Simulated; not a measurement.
# I4Bi4, PBE: a self-consistent calculation at fixed positions

Program: an electronic-structure code (development build), plane waves with its own PAW datasets. The cell matches entry 1528276 of the Crystallography Open Database, at 1.003 times its volume per atom.

## Input

Lengths are in Å, energies in eV and positions fractional. Keys for the starting density, mixing and convergence are left out.

```yaml
crystal:
  lattice:
    - [0.0, 4.4346, 0.0]
    - [7.20047, -2.2173, 0.0]
    - [3.223204, 0.0, -9.997141]
  atoms:
    - { symbol: I, position: [0.8596, 0.7192, 0.6153] }
    - { symbol: I, position: [0.1404, 0.2808, 0.3847] }
    - { symbol: Bi, position: [0.1993, 0.3986, 0.7156] }
    - { symbol: Bi, position: [0.8007, 0.6014, 0.2844] }
    - { symbol: Bi, position: [0.825, 0.65, 0.9845] }
    - { symbol: Bi, position: [0.175, 0.35, 0.0155] }
    - { symbol: I, position: [0.5375, 0.075, 0.7832] }
    - { symbol: I, position: [0.4625, 0.925, 0.2168] }
kpoints:
  mp_grid: { grid: [4, 3, 2], shift: [0.5, 0.0, 0.5] }
magnetization:
  spin_polarized: false
scf:
  occupations: { method: cold, width: 0.0565 }
  lower_state_search: "off"
hamiltonian:
  pseudopotentials: { kind: paw }
  xc: pbe
basis:
  ecutwfc: 420
```

## Result

- Free energy: -79640.1416 eV per cell, -9955.0177 eV per atom (its zero depends on the PAW datasets)
- Energy extrapolated to zero smearing: -79640.1416 eV per cell
- Valence electrons: 128
- k-points at the start of the run: 12
- Spin: not polarised

Electrons near each atom are the smooth valence density's integral over a sphere (radii in Å: I 1.40, Bi 1.40). The spheres may overlap, only waves up to 11 Å⁻¹ are summed, and the values aren't ionic charges.

| Atom | Electrons |
|---|---|
| I 1 | 15.06 |
| I 2 | 15.06 |
| Bi 3 | 12.66 |
| Bi 4 | 12.66 |
| Bi 5 | 12.80 |
| Bi 6 | 12.80 |
| I 7 | 15.06 |
| I 8 | 15.06 |

Long-wave Fourier components of the smooth valence density, as its integral over the cell times exp(-iG·r), in electrons:

| h k l | d, Å | Re | Im |
|---|---|---|---|
| 0 0 1 | 9.997 | 4.44 | 0.00 |
| 0 1 0 | 6.853 | -14.8 | 0.00 |
| 0 1 1 | 6.690 | 5.83 | 0.00 |
| 0 0 2 | 4.999 | -19.9 | 0.00 |
| 0 1 -1 | 4.984 | -6.35 | 0.00 |
| 0 1 2 | 4.800 | 2.82 | 0.00 |
| 1 0 0 | 4.219 | 7.41 | 0.00 |
| 1 -1 0 | 4.219 | 7.41 | 0.00 |
| 1 0 1 | 4.026 | -10.5 | 0.00 |
| 1 -1 -1 | 4.026 | -10.5 | 0.00 |
| 1 0 -1 | 3.762 | -7.17 | 0.00 |
| 1 -1 1 | 3.762 | -7.18 | 0.00 |
| 0 2 1 | 3.598 | 20.7 | 0.00 |
| 0 1 -2 | 3.553 | -35.8 | 0.00 |

This state isn't known to be the ground state.
